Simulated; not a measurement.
# C2B4Ba4, PBE: a self-consistent calculation at fixed positions

Program: an electronic-structure code (development build), plane waves with its own PAW datasets. The cell is a known structure type with other elements put in, then strained and with its atoms displaced. It was generated, and needn't be a real material.

## Input

Lengths are in Å, energies in eV and positions fractional. Keys for the starting density, mixing and convergence are left out.

```yaml
crystal:
  lattice:
    - [5.420597, 0.00499, 0.004575]
    - [0.00499, 5.488303, -0.00801]
    - [0.007854, -0.013752, 9.309509]
  atoms:
    - { symbol: C, position: [0.050427, 0.473718, 0.217607] }
    - { symbol: C, position: [0.468672, 0.998167, 0.778051] }
    - { symbol: B, position: [0.241874, 0.445368, 0.061793] }
    - { symbol: B, position: [0.51941, 0.779709, 0.966347] }
    - { symbol: B, position: [0.737444, 0.507828, 0.038286] }
    - { symbol: B, position: [0.512995, 0.208738, 0.930549] }
    - { symbol: Ba, position: [0.983506, 0.957572, 0.47709] }
    - { symbol: Ba, position: [0.473578, 0.489088, 0.506258] }
    - { symbol: Ba, position: [0.543764, 0.038666, 0.217466] }
    - { symbol: Ba, position: [0.973264, 0.461115, 0.795089] }
kpoints:
  mp_grid: { grid: [4, 4, 2], shift: [0.0, 0.0, 0.0] }
magnetization:
  spin_polarized: false
scf:
  occupations: { method: fermi_dirac }
  lower_state_search: "off"
hamiltonian:
  pseudopotentials: { kind: paw }
  xc: pbe
basis:
  ecutwfc: 420
```

## Result

- Free energy: -24909.9333 eV per cell, -2490.9933 eV per atom (its zero depends on the PAW datasets)
- Energy extrapolated to zero smearing: -24909.7995 eV per cell
- Valence electrons: 60
- k-points at the start of the run: 20
- Spin: not polarised

Electrons near each atom are the smooth valence density's integral over a sphere (radii in Å: C 1.06, B 1.15, Ba 1.40). The spheres may overlap, only waves up to 11 Å⁻¹ are summed, and the values aren't ionic charges.

| Atom | Electrons |
|---|---|
| C 1 | 3.26 |
| C 2 | 3.25 |
| B 3 | 2.37 |
| B 4 | 2.28 |
| B 5 | 2.30 |
| B 6 | 2.38 |
| Ba 7 | 7.40 |
| Ba 8 | 7.39 |
| Ba 9 | 7.44 |
| Ba 10 | 7.42 |

Long-wave Fourier components of the smooth valence density, as its integral over the cell times exp(-iG·r), in electrons:

| h k l | d, Å | Re | Im |
|---|---|---|---|
| 0 0 1 | 9.309 | -1.09 | -1.02 |
| 0 1 0 | 5.488 | -3.68 | -3.20 |
| 1 0 0 | 5.421 | -4.61 | 1.30 |
| 0 1 -1 | 4.734 | -3.23 | 2.19 |
| 0 1 1 | 4.722 | -3.58 | -6.83 |
| 1 0 1 | 4.688 | -3.57 | 3.97 |
| 1 0 -1 | 4.681 | -3.53 | -1.56 |
| 0 0 2 | 4.655 | 2.09 | 1.95 |
| 1 1 0 | 3.860 | -7.07 | 3.07 |
| 1 -1 0 | 3.853 | -5.94 | 1.07 |
| 1 1 -1 | 3.567 | -17.4 | -2.41 |
| 1 1 1 | 3.565 | -7.52 | -3.53 |
| 1 -1 1 | 3.564 | -9.64 | -0.51 |
| 1 -1 -1 | 3.556 | -13.6 | 1.63 |

This state isn't known to be the ground state.
